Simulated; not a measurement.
# Ni2C2O6, PBE: a self-consistent calculation at fixed positions

Program: an electronic-structure code (development build), plane waves with its own PAW datasets. The cell is a known structure type with other elements put in, then strained and with its atoms displaced. It was generated, and needn't be a real material.

## Input

Lengths are in Å, energies in eV and positions fractional. Keys for the starting density, mixing and convergence are left out.

```yaml
crystal:
  lattice:
    - [4.664824, -0.080924, 0.091279]
    - [-2.402494, 3.987729, -0.007674]
    - [0.144381, -2.584605, 4.879869]
  atoms:
    - { symbol: Ni, position: [0.015724, 0.991532, 0.990294] }
    - { symbol: Ni, position: [0.483499, 0.988074, 0.493133] }
    - { symbol: C, position: [0.254818, 0.491706, 0.739388] }
    - { symbol: C, position: [0.762935, 0.508926, 0.237703] }
    - { symbol: O, position: [0.959428, 0.192813, 0.735197] }
    - { symbol: O, position: [0.503889, 0.502754, 0.74303] }
    - { symbol: O, position: [0.254035, 0.781813, 0.757703] }
    - { symbol: O, position: [0.048474, 0.791606, 0.249194] }
    - { symbol: O, position: [0.49525, 0.513665, 0.250535] }
    - { symbol: O, position: [0.768643, 0.235837, 0.257832] }
kpoints:
  mp_grid: { grid: [5, 5, 4], shift: [0.5, 0.0, 0.5] }
magnetization:
  spin_polarized: false
scf:
  occupations: { method: fermi_dirac }
  lower_state_search: "off"
hamiltonian:
  pseudopotentials: { kind: paw }
  xc: pbe
basis:
  ecutwfc: 420
```

## Result

- Free energy: -15579.7082 eV per cell, -1557.9708 eV per atom (its zero depends on the PAW datasets)
- Energy extrapolated to zero smearing: -15579.5624 eV per cell
- Valence electrons: 80
- k-points at the start of the run: 50
- Spin: not polarised

Electrons near each atom are the smooth valence density's integral over a sphere (radii in Å: Ni 1.38, C 1.06, O 0.95). The spheres may overlap, only waves up to 11 Å⁻¹ are summed, and the values aren't ionic charges.

| Atom | Electrons |
|---|---|
| Ni 1 | 17.59 |
| Ni 2 | 17.60 |
| C 3 | 6.40 |
| C 4 | 6.00 |
| O 5 | 5.89 |
| O 6 | 6.20 |
| O 7 | 5.95 |
| O 8 | 6.01 |
| O 9 | 5.99 |
| O 10 | 5.88 |

Long-wave Fourier components of the smooth valence density, as the integral over the cell of the density times exp(-iG·r), in electrons:

| h k l | d, Å | Re | Im |
|---|---|---|---|
| 0 0 1 | 4.902 | -0.71 | 0.27 |
| 1 -1 0 | 3.904 | 0.43 | -1.99 |
| 1 0 0 | 3.858 | 0.21 | -3.31 |
| 0 1 -1 | 3.791 | -0.14 | -0.63 |
| 1 -1 1 | 3.603 | 16.7 | -0.21 |
| 0 1 0 | 3.506 | 18.8 | 2.40 |
| 1 0 -1 | 3.418 | 17.0 | -0.81 |
| 1 0 1 | 2.752 | 34.9 | 0.38 |
| 1 -1 -1 | 2.697 | 34.7 | -4.42 |
| 0 1 -2 | 2.663 | 34.0 | -2.23 |
| 0 0 2 | 2.451 | -1.70 | 1.77 |
| 1 -1 2 | 2.413 | 0.16 | -3.31 |
| 0 1 1 | 2.381 | 0.24 | 1.35 |
| 2 -1 0 | 2.330 | 15.2 | -1.82 |

This state isn't known to be the ground state. Spin polarisation was switched off, and a magnetic state may lie much lower.
